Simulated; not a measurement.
# CoSe4SnCu2, a composed functional: a self-consistent calculation at fixed positions

Program: an electronic-structure code (development build), plane waves with its own PAW datasets. The cell matches entry 1533615 of the Crystallography Open Database, at 0.996 times its volume per atom.

## Input

Lengths are in Å, energies in eV and positions fractional. Keys for the starting density, mixing and convergence are left out.

```yaml
crystal:
  lattice:
    - [0.0, 5.660692, 0.0]
    - [5.660692, 0.0, 0.0]
    - [2.830346, 2.830346, -5.650404]
  atoms:
    - { symbol: Co, position: [0.0, 0.0, 0.0] }
    - { symbol: Se, position: [0.3702, 0.3702, 0.7384] }
    - { symbol: Se, position: [0.6298, 0.1086, 0.2616] }
    - { symbol: Se, position: [0.8914, 0.8914, 0.7384] }
    - { symbol: Se, position: [0.1086, 0.6298, 0.2616] }
    - { symbol: Sn, position: [0.5, 0.5, 0.0] }
    - { symbol: Cu, position: [0.75, 0.25, 0.5] }
    - { symbol: Cu, position: [0.25, 0.75, 0.5] }
kpoints:
  mp_grid: { grid: [2, 2, 2], shift: [0, 0, 0] }
magnetization:
  spin_polarized: false
scf:
  occupations: { method: fermi_dirac }
hamiltonian:
  pseudopotentials: { kind: paw }
  xc:
    exchange: pbe
    correlation: pbe
    exx: [{ coeff: 0.272, omega: 1.096 }, { coeff: 0.112 }]
total_charge: -1
basis:
  ecutwfc: 420
```

## Result

The hybrid ran on the mesh above. Its free energy and density were then corrected to a 4×4×3 mesh, by adding the change that a PBE run showed between the two meshes.

- Free energy: -46273.8494 eV per cell, -5784.2312 eV per atom (its zero depends on the PAW datasets)
- Valence electrons: 134
- k-points at the start of the run: 4
- Spin: not polarised

Electrons near each atom are the smooth valence density's integral over a sphere (radii in Å: Co 1.39, Se 1.40, Sn 1.40, Cu 1.40). The spheres may overlap, only waves up to 11 Å⁻¹ are summed, and the values aren't ionic charges.

| Atom | Electrons |
|---|---|
| Co 1 | 16.57 |
| Se 2 | 15.20 |
| Se 3 | 15.20 |
| Se 4 | 15.20 |
| Se 5 | 15.20 |
| Sn 6 | 12.31 |
| Cu 7 | 18.65 |
| Cu 8 | 18.65 |

Long-wave Fourier components of the smooth valence density, as its integral over the cell times exp(-iG·r), in electrons:

| h k l | d, Å | Re | Im |
|---|---|---|---|
| 0 0 1 | 5.650 | -12.0 | 0.00 |
| 0 1 0 | 5.061 | 6.54 | 0.00 |
| 0 1 1 | 5.061 | 6.55 | 0.00 |
| 1 0 0 | 5.061 | 6.54 | 0.00 |
| 1 0 1 | 5.061 | 6.55 | 0.00 |
| 1 1 1 | 4.003 | -8.15 | 0.00 |
| 1 -1 0 | 4.003 | -8.15 | 0.00 |
| 1 1 0 | 3.266 | 52.1 | 45.6 |
| 1 1 2 | 3.266 | 52.1 | -45.6 |
| 1 -1 1 | 3.266 | 52.1 | 45.6 |
| 1 -1 -1 | 3.266 | 52.1 | -45.6 |
| 0 1 2 | 3.136 | 2.23 | 0.00 |
| 0 1 -1 | 3.136 | 2.23 | 0.00 |
| 1 0 2 | 3.136 | 2.23 | 0.00 |

This state isn't known to be the ground state.
